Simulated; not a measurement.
# As4KClO5, r2SCAN: a self-consistent calculation at fixed positions

Program: an electronic-structure code (development build), plane waves with its own PAW datasets. The cell is a crystal's, with a point defect. It was generated, and needn't be a real material.

## Input

Lengths are in Å, energies in eV and positions fractional. Keys for the starting density, mixing and convergence are left out.

```yaml
crystal:
  lattice:
    - [5.205988, 0.116733, 0.038354]
    - [-2.5019, 4.602977, -0.112036]
    - [0.064942, -0.181554, 8.828563]
  atoms:
    - { symbol: As, position: [0.333466, 0.632636, 0.282795] }
    - { symbol: As, position: [0.626527, 0.2582, 0.306875] }
    - { symbol: As, position: [0.345081, 0.669348, 0.695307] }
    - { symbol: As, position: [0.684021, 0.30025, 0.665496] }
    - { symbol: K, position: [0.981018, 0.961815, 0.998059] }
    - { symbol: Cl, position: [0.975907, 0.947489, 0.518038] }
    - { symbol: O, position: [0.508446, 0.526861, 0.182238] }
    - { symbol: O, position: [0.014193, 0.434035, 0.176399] }
    - { symbol: O, position: [0.534665, 0.002148, 0.187095] }
    - { symbol: O, position: [0.503005, 0.454762, 0.839341] }
    - { symbol: O, position: [0.537117, 0.017079, 0.822824] }
kpoints:
  mp_grid: { grid: [4, 4, 2], shift: [0.5, 0.0, 0.5] }
magnetization:
  spin_polarized: false
scf:
  occupations: { method: fermi_dirac }
  lower_state_search: "off"
hamiltonian:
  pseudopotentials: { kind: paw }
  xc: r2scan
basis:
  ecutwfc: 500
```

## Result

- Free energy: -24922.7915 eV per cell, -2265.7083 eV per atom (its zero depends on the PAW datasets)
- Energy extrapolated to zero smearing: -24922.7895 eV per cell
- Valence electrons: 106
- k-points at the start of the run: 16
- Spin: not polarised

Electrons near each atom are the smooth valence density's integral over a sphere (radii in Å: As 1.40, K 1.40, Cl 1.28, O 0.95). The spheres may overlap, only waves up to 11 Å⁻¹ are summed, and the values aren't ionic charges.

| Atom | Electrons |
|---|---|
| As 1 | 16.03 |
| As 2 | 14.97 |
| As 3 | 13.82 |
| As 4 | 13.83 |
| K 5 | 7.79 |
| Cl 6 | 6.14 |
| O 7 | 6.00 |
| O 8 | 5.70 |
| O 9 | 5.96 |
| O 10 | 5.48 |
| O 11 | 5.60 |

Long-wave Fourier components of the smooth valence density, as its integral over the cell times exp(-iG·r), in electrons:

| h k l | d, Å | Re | Im |
|---|---|---|---|
| 0 0 1 | 8.822 | -4.97 | -6.33 |
| 0 1 0 | 4.655 | -11.8 | -4.10 |
| 1 0 0 | 4.630 | -30.2 | 3.13 |
| 1 -1 0 | 4.457 | -19.2 | 6.99 |
| 0 0 2 | 4.411 | -39.0 | -9.43 |
| 0 1 -1 | 4.188 | 6.54 | -2.26 |
| 1 0 -1 | 4.110 | 5.95 | -1.52 |
| 1 0 1 | 4.089 | 0.80 | -2.37 |
| 0 1 1 | 4.049 | 2.47 | 7.51 |
| 1 -1 1 | 4.033 | 14.0 | 5.05 |
| 1 -1 -1 | 3.926 | 5.33 | -0.20 |
| 0 1 -2 | 3.269 | 21.1 | -2.84 |
| 1 0 -2 | 3.203 | 32.1 | 9.52 |
| 1 -1 2 | 3.189 | 32.1 | -4.02 |

This state isn't known to be the ground state.
